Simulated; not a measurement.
# Ag2As4Ce2, PBE: a self-consistent calculation at fixed positions

Program: an electronic-structure code (development build), plane waves with its own PAW datasets. The cell is strained, with displaced atoms. It was generated, and needn't be a real material.

## Input

Lengths are in Å, energies in eV and positions fractional. Keys for the starting density, mixing and convergence are left out.

```yaml
crystal:
  lattice:
    - [4.050701, 0.087277, -0.069416]
    - [0.087277, 4.058852, -0.056911]
    - [-0.179192, -0.14691, 10.688461]
  atoms:
    - { symbol: Ag, position: [0.772382, 0.220176, 0.979358] }
    - { symbol: Ag, position: [0.2315, 0.73752, 0.997972] }
    - { symbol: As, position: [0.243729, 0.220854, 0.172086] }
    - { symbol: As, position: [0.77846, 0.713566, 0.802619] }
    - { symbol: Ce, position: [0.267837, 0.208162, 0.734674] }
    - { symbol: Ce, position: [0.727894, 0.74887, 0.289763] }
    - { symbol: As, position: [0.786445, 0.191169, 0.498476] }
    - { symbol: As, position: [0.197316, 0.716854, 0.489899] }
kpoints:
  mp_grid: { grid: [5, 5, 2], shift: [0.0, 0.5, 0.5] }
magnetization:
  spin_polarized: false
scf:
  occupations: { method: fermi_dirac, width: 0.0206 }
  lower_state_search: "off"
hamiltonian:
  pseudopotentials: { kind: paw }
  xc: pbe
basis:
  ecutwfc: 420
```

## Result

- Free energy: -47762.2440 eV per cell, -5970.2805 eV per atom (its zero depends on the PAW datasets)
- Energy extrapolated to zero smearing: -47762.2323 eV per cell
- Valence electrons: 122
- k-points at the start of the run: 25
- Spin: not polarised

Electrons near each atom are the smooth valence density's integral over a sphere (radii in Å: Ag 1.40, As 1.40, Ce 1.40). The spheres may overlap, only waves up to 11 Å⁻¹ are summed, and the values aren't ionic charges.

| Atom | Electrons |
|---|---|
| Ag 1 | 18.12 |
| Ag 2 | 18.12 |
| As 3 | 14.07 |
| As 4 | 14.17 |
| Ce 5 | 9.35 |
| Ce 6 | 9.37 |
| As 7 | 14.07 |
| As 8 | 14.07 |

Long-wave Fourier components of the smooth valence density, as its integral over the cell times exp(-iG·r), in electrons:

| h k l | d, Å | Re | Im |
|---|---|---|---|
| 0 0 1 | 10.681 | 15.3 | 2.75 |
| 0 0 2 | 5.340 | 24.8 | 6.22 |
| 0 1 0 | 4.055 | 4.67 | 0.90 |
| 1 0 0 | 4.046 | 11.2 | 0.10 |
| 1 0 -1 | 3.826 | 9.31 | -4.97 |
| 0 1 -1 | 3.825 | 5.84 | -0.68 |
| 0 1 1 | 3.758 | -6.43 | -5.07 |
| 1 0 1 | 3.743 | -12.3 | -1.49 |
| 0 0 3 | 3.560 | -9.64 | -2.91 |
| 1 0 -2 | 3.278 | 29.4 | -3.45 |
| 0 1 -2 | 3.272 | 19.2 | 2.03 |
| 0 1 2 | 3.189 | -13.8 | -3.78 |
| 1 0 2 | 3.175 | -11.8 | -0.25 |
| 1 1 0 | 2.927 | 14.8 | 5.51 |

This state isn't known to be the ground state.
